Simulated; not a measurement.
# Li3Rh2Al2, r2SCAN: a self-consistent calculation at fixed positions

Program: an electronic-structure code (development build), plane waves with its own PAW datasets. The cell is a crystal's, with a point defect. It was generated, and needn't be a real material.

## Input

Lengths are in Å, energies in eV and positions fractional. Keys for the starting density, mixing and convergence are left out.

```yaml
crystal:
  lattice:
    - [-6.067468, 3.170464, 3.03187]
    - [3.010709, -0.054298, 3.040119]
    - [2.978235, 3.08129, -0.021824]
  atoms:
    - { symbol: Li, position: [0.154502, 0.396102, 0.442553] }
    - { symbol: Li, position: [0.618497, 0.843966, 0.811629] }
    - { symbol: Li, position: [0.277369, 0.802114, 0.774524] }
    - { symbol: Rh, position: [0.362258, 0.12128, 0.128835] }
    - { symbol: Rh, position: [0.899407, 0.690502, 0.589838] }
    - { symbol: Al, position: [0.012529, 0.010052, 0.00952] }
    - { symbol: Al, position: [0.52044, 0.485524, 0.508086] }
kpoints:
  mp_grid: { grid: [3, 5, 5], shift: [0.5, 0.5, 0.0] }
magnetization:
  spin_polarized: false
scf:
  occupations: { method: fermi_dirac }
  lower_state_search: "off"
hamiltonian:
  pseudopotentials: { kind: paw }
  xc: r2scan
basis:
  ecutwfc: 500
```

## Result

- Free energy: -14528.2751 eV per cell, -2075.4679 eV per atom (its zero depends on the PAW datasets)
- Energy extrapolated to zero smearing: -14528.2355 eV per cell
- Valence electrons: 49
- k-points at the start of the run: 38
- Spin: not polarised

Electrons near each atom are the smooth valence density's integral over a sphere (radii in Å: Li 1.40, Rh 1.40, Al 1.40). The spheres may overlap, only waves up to 11 Å⁻¹ are summed, and the values aren't ionic charges.

| Atom | Electrons |
|---|---|
| Li 1 | 2.92 |
| Li 2 | 2.82 |
| Li 3 | 3.11 |
| Rh 4 | 16.28 |
| Rh 5 | 16.17 |
| Al 6 | 2.21 |
| Al 7 | 2.04 |

Long-wave Fourier components of the smooth valence density, as its integral over the cell times exp(-iG·r), in electrons:

| h k l | d, Å | Re | Im |
|---|---|---|---|
| 1 0 0 | 7.093 | 1.60 | -5.58 |
| 0 0 1 | 3.727 | -2.81 | 0.84 |
| 0 1 0 | 3.692 | 4.69 | 5.24 |
| 1 -1 -1 | 3.620 | 0.92 | 1.07 |
| 1 -1 0 | 3.569 | 3.97 | -20.5 |
| 2 0 0 | 3.546 | 0.87 | 20.0 |
| 1 0 -1 | 3.519 | -3.36 | -19.5 |
| 0 1 1 | 3.486 | -2.55 | -19.6 |
| 1 0 1 | 3.116 | -22.4 | -1.91 |
| 1 1 0 | 3.043 | -20.8 | 3.85 |
| 2 -1 -1 | 3.014 | -21.9 | 0.15 |
| 2 -1 0 | 2.846 | 0.00 | 1.36 |
| 1 1 1 | 2.795 | -0.72 | -2.95 |
| 2 0 -1 | 2.781 | -5.81 | -1.82 |

This state isn't known to be the ground state.
